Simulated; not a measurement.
# Si2AsK2Pb2, PBE: a self-consistent calculation at fixed positions

Program: an electronic-structure code (development build), plane waves with its own PAW datasets. The cell is a known structure type with other elements put in, then strained and with its atoms displaced. It was generated, and needn't be a real material.

## Input

Lengths are in Å, energies in eV and positions fractional. Keys for the starting density, mixing and convergence are left out.

```yaml
crystal:
  lattice:
    - [3.070399, 5.069747, 0.022863]
    - [-2.936125, 4.992224, 0.131223]
    - [-0.146083, 0.119932, 7.99686]
  atoms:
    - { symbol: Si, position: [0.000696, 0.998407, 0.281549] }
    - { symbol: Si, position: [0.99662, 0.998325, 0.718137] }
    - { symbol: As, position: [0.997525, 0.99617, 0.502341] }
    - { symbol: K, position: [0.33668, 0.328153, 0.501599] }
    - { symbol: K, position: [0.66874, 0.668835, 0.500694] }
    - { symbol: Pb, position: [0.32809, 0.336465, 0.999697] }
    - { symbol: Pb, position: [0.663811, 0.666665, 0.003514] }
kpoints:
  mp_grid: { grid: [4, 4, 3], shift: [0.5, 0.5, 0.5] }
magnetization:
  spin_polarized: false
scf:
  occupations: { method: fermi_dirac }
  lower_state_search: "off"
hamiltonian:
  pseudopotentials: { kind: paw }
  xc: pbe
basis:
  ecutwfc: 420
```

## Result

- Free energy: -33006.3313 eV per cell, -4715.1902 eV per atom (its zero depends on the PAW datasets)
- Energy extrapolated to zero smearing: -33006.2750 eV per cell
- Valence electrons: 69
- k-points at the start of the run: 24
- Spin: not polarised

Electrons near each atom are the smooth valence density's integral over a sphere (radii in Å: Si 1.40, As 1.40, K 1.40, Pb 1.40). The spheres may overlap, only waves up to 11 Å⁻¹ are summed, and the values aren't ionic charges.

| Atom | Electrons |
|---|---|
| Si 1 | 4.35 |
| Si 2 | 4.61 |
| As 3 | 15.40 |
| K 4 | 7.83 |
| K 5 | 7.83 |
| Pb 6 | 11.85 |
| Pb 7 | 11.85 |

Long-wave Fourier components of the smooth valence density, as its integral over the cell times exp(-iG·r), in electrons:

| h k l | d, Å | Re | Im |
|---|---|---|---|
| 0 0 1 | 7.990 | -6.02 | 0.06 |
| 1 0 0 | 5.216 | 0.52 | 0.10 |
| 0 1 0 | 5.093 | 0.51 | 0.41 |
| 1 1 0 | 5.028 | 0.20 | 0.50 |
| 1 0 -1 | 4.400 | -16.8 | -0.81 |
| 0 1 1 | 4.389 | -16.9 | 0.09 |
| 1 0 1 | 4.336 | -16.3 | -0.32 |
| 1 1 1 | 4.316 | -16.6 | -0.47 |
| 0 1 -1 | 4.206 | -17.1 | -0.39 |
| 1 1 -1 | 4.197 | -15.8 | -0.93 |
| 0 0 2 | 3.995 | 39.2 | -0.91 |
| 0 1 2 | 3.218 | -4.71 | 0.16 |
| 1 0 -2 | 3.196 | -5.23 | 0.11 |
| 1 1 2 | 3.176 | -5.31 | 0.21 |

This state isn't known to be the ground state.
